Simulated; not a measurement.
# CeCu4P3, a composed functional: a self-consistent calculation at fixed positions

Program: an electronic-structure code (development build), plane waves with its own PAW datasets. The cell is a known structure type with other elements put in, at an estimated volume. It was generated, and needn't be a real material.

## Input

Lengths are in Å, energies in eV and positions fractional. Keys for the starting density, mixing and convergence are left out.

```yaml
crystal:
  lattice:
    - [4.00388521, 0.0, 0.0]
    - [0.0, 4.00388521, 0.0]
    - [0.0, 0.0, 7.34057075]
  atoms:
    - { symbol: Ce, position: [0.0, 0.0, 0.5] }
    - { symbol: Cu, position: [0.5, 0.0, 0.17411] }
    - { symbol: Cu, position: [0.0, 0.5, 0.17411] }
    - { symbol: Cu, position: [0.5, 0.0, 0.82589] }
    - { symbol: Cu, position: [0.0, 0.5, 0.82589] }
    - { symbol: P, position: [0.0, 0.0, 0.0] }
    - { symbol: P, position: [0.5, 0.5, 0.3508] }
    - { symbol: P, position: [0.5, 0.5, 0.6492] }
kpoints:
  mp_grid: { grid: [5, 5, 3], shift: [0.0, 0.0, 0.5] }
magnetization:
  spin_polarized: false
scf:
  occupations: { method: fermi_dirac }
  lower_state_search: "off"
hamiltonian:
  pseudopotentials: { kind: paw }
  xc:
    exchange: { pbe: { weight: 1.0, kappa: 0.71, mu: 0.2586 } }
    correlation: { pbe: { weight: 1.0, beta: 0.0304 } }
basis:
  ecutwfc: 420
```

## Result

- Free energy: -35536.9747 eV per cell, -4442.1218 eV per atom (its zero depends on the PAW datasets)
- Energy extrapolated to zero smearing: -35536.8762 eV per cell
- Valence electrons: 103
- k-points at the start of the run: 12
- Spin: not polarised

Electrons near each atom are the smooth valence density's integral over a sphere (radii in Å: Ce 1.40, Cu 1.40, P 1.39). The spheres may overlap, only waves up to 11 Å⁻¹ are summed, and the values aren't ionic charges.

| Atom | Electrons |
|---|---|
| Ce 1 | 9.49 |
| Cu 2 | 18.81 |
| Cu 3 | 18.81 |
| Cu 4 | 18.81 |
| Cu 5 | 18.81 |
| P 6 | 4.91 |
| P 7 | 4.95 |
| P 8 | 4.95 |

Long-wave Fourier components of the smooth valence density, as its integral over the cell times exp(-iG·r), in electrons:

| h k l | d, Å | Re | Im |
|---|---|---|---|
| 0 0 1 | 7.341 | 22.3 | 0.00 |
| 0 1 0 | 4.004 | 3.97 | 0.00 |
| 1 0 0 | 4.004 | 3.97 | 0.00 |
| 0 0 2 | 3.670 | -29.3 | 0.00 |
| 0 1 1 | 3.515 | -0.56 | 0.00 |
| 0 1 -1 | 3.515 | -0.56 | 0.00 |
| 1 0 1 | 3.515 | -0.56 | 0.00 |
| 1 0 -1 | 3.515 | -0.56 | 0.00 |
| 1 1 0 | 2.831 | -48.0 | 0.00 |
| 1 -1 0 | 2.831 | -48.0 | 0.00 |
| 0 1 2 | 2.705 | 6.01 | 0.00 |
| 0 1 -2 | 2.705 | 6.01 | 0.00 |
| 1 0 2 | 2.705 | 6.01 | 0.00 |
| 1 0 -2 | 2.705 | 6.01 | 0.00 |

This state isn't known to be the ground state.
